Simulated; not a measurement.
# Bi2Zr2La2, r2SCAN: a self-consistent calculation at fixed positions

Program: an electronic-structure code (development build), plane waves with its own PAW datasets. The cell is a known structure type with other elements put in, then strained and with its atoms displaced. It was generated, and needn't be a real material.

## Input

Lengths are in Å, energies in eV and positions fractional. Keys for the starting density, mixing and convergence are left out.

```yaml
crystal:
  lattice:
    - [4.897617, 0.000779, -0.010395]
    - [-2.448134, 4.211179, 0.007202]
    - [-0.017347, 0.003863, 8.134389]
  atoms:
    - { symbol: Bi, position: [0.355184, 0.694407, 0.243124] }
    - { symbol: Bi, position: [0.685848, 0.351361, 0.754368] }
    - { symbol: Zr, position: [0.328978, 0.636375, 0.770592] }
    - { symbol: Zr, position: [0.676607, 0.310689, 0.255377] }
    - { symbol: La, position: [0.007432, 0.022656, 0.005774] }
    - { symbol: La, position: [0.962716, 0.992522, 0.47851] }
kpoints:
  mp_grid: { grid: [4, 4, 3], shift: [0.0, 0.0, 0.0] }
magnetization:
  spin_polarized: false
scf:
  occupations: { method: fermi_dirac, width: 0.0101 }
  lower_state_search: "off"
hamiltonian:
  pseudopotentials: { kind: paw }
  xc: r2scan
basis:
  ecutwfc: 500
```

## Result

- Free energy: -45741.7165 eV per cell, -7623.6194 eV per atom (its zero depends on the PAW datasets)
- Energy extrapolated to zero smearing: -45741.7155 eV per cell
- Valence electrons: 76
- k-points at the start of the run: 26
- Spin: not polarised

Electrons near each atom are the smooth valence density's integral over a sphere (radii in Å: Bi 1.40, Zr 1.40, La 1.40). The spheres may overlap, only waves up to 11 Å⁻¹ are summed, and the values aren't ionic charges.

| Atom | Electrons |
|---|---|
| Bi 1 | 13.20 |
| Bi 2 | 13.15 |
| Zr 3 | 10.13 |
| Zr 4 | 10.22 |
| La 5 | 8.33 |
| La 6 | 8.30 |

Long-wave Fourier components of the smooth valence density, as its integral over the cell times exp(-iG·r), in electrons:

| h k l | d, Å | Re | Im |
|---|---|---|---|
| 0 0 1 | 8.134 | 2.07 | -1.71 |
| 1 0 0 | 4.234 | -5.71 | 2.74 |
| 1 -1 0 | 4.233 | -6.82 | 3.19 |
| 0 1 0 | 4.212 | -5.73 | -0.62 |
| 0 0 2 | 4.067 | -24.3 | 3.43 |
| 1 -1 -1 | 3.762 | -4.88 | -0.98 |
| 1 0 -1 | 3.761 | 2.93 | -3.73 |
| 1 0 1 | 3.751 | -3.90 | -1.66 |
| 1 -1 1 | 3.749 | 4.10 | 2.37 |
| 0 1 1 | 3.741 | 3.78 | -5.46 |
| 0 1 -1 | 3.739 | -5.44 | 5.57 |
| 1 -1 -2 | 2.939 | 21.6 | 0.15 |
| 1 0 -2 | 2.938 | 20.6 | -0.73 |
| 1 0 2 | 2.929 | 20.0 | -0.54 |

This state isn't known to be the ground state.
